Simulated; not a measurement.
# Ca2Sb2Cu2, a composed functional: a self-consistent calculation at fixed positions

Program: an electronic-structure code (development build), plane waves with its own PAW datasets. The cell is strained, with displaced atoms. It was generated, and needn't be a real material.

## Input

Lengths are in Å, energies in eV and positions fractional. Keys for the starting density, mixing and convergence are left out.

```yaml
crystal:
  lattice:
    - [4.250135, 0.08995, -0.044912]
    - [-2.047168, 3.716545, 0.214822]
    - [-0.082196, 0.406521, 8.333477]
  atoms:
    - { symbol: Ca, position: [0.002381, 0.988187, 0.991348] }
    - { symbol: Ca, position: [0.003187, 0.001825, 0.493302] }
    - { symbol: Sb, position: [0.292683, 0.645258, 0.757919] }
    - { symbol: Sb, position: [0.665076, 0.339499, 0.243602] }
    - { symbol: Cu, position: [0.345701, 0.669346, 0.244405] }
    - { symbol: Cu, position: [0.687739, 0.343526, 0.755672] }
kpoints:
  mp_grid: { grid: [5, 5, 2], shift: [0.5, 0.0, 0.5] }
magnetization:
  spin_polarized: false
scf:
  occupations: { method: cold, width: 0.0102 }
  lower_state_search: "off"
hamiltonian:
  pseudopotentials: { kind: paw }
  xc: { exchange: { rpw86: 0.26, b88: 0.74 }, correlation: vwn5 }
basis:
  ecutwfc: 420
```

## Result

- Free energy: -30182.0445 eV per cell, -5030.3407 eV per atom (its zero depends on the PAW datasets)
- Energy extrapolated to zero smearing: -30182.0445 eV per cell
- Valence electrons: 88
- k-points at the start of the run: 25
- Spin: not polarised

Electrons near each atom are the smooth valence density's integral over a sphere (radii in Å: Ca 1.40, Sb 1.40, Cu 1.40). The spheres may overlap, only waves up to 11 Å⁻¹ are summed, and the values aren't ionic charges.

| Atom | Electrons |
|---|---|
| Ca 1 | 8.53 |
| Ca 2 | 8.46 |
| Sb 3 | 13.53 |
| Sb 4 | 13.51 |
| Cu 5 | 18.81 |
| Cu 6 | 18.84 |

Long-wave Fourier components of the smooth valence density, as the integral over the cell of the density times exp(-iG·r), in electrons:

| h k l | d, Å | Re | Im |
|---|---|---|---|
| 0 0 1 | 8.300 | 2.55 | 0.10 |
| 0 0 2 | 4.150 | -41.1 | 1.61 |
| 1 0 0 | 3.765 | -10.0 | 0.25 |
| 0 1 0 | 3.745 | -15.5 | 0.51 |
| 1 -1 0 | 3.627 | -13.9 | -0.54 |
| 0 1 1 | 3.550 | 8.79 | -1.18 |
| 1 0 1 | 3.467 | -9.61 | 5.36 |
| 1 -1 -1 | 3.411 | -10.9 | 2.64 |
| 1 0 -1 | 3.391 | 8.04 | -5.38 |
| 0 1 -1 | 3.292 | -11.2 | 2.32 |
| 1 -1 1 | 3.243 | 8.99 | -3.41 |
| 0 1 2 | 2.930 | 36.5 | 1.06 |
| 1 0 2 | 2.830 | 30.3 | 0.59 |
| 1 -1 -2 | 2.829 | 33.4 | -1.40 |

This state isn't known to be the ground state.
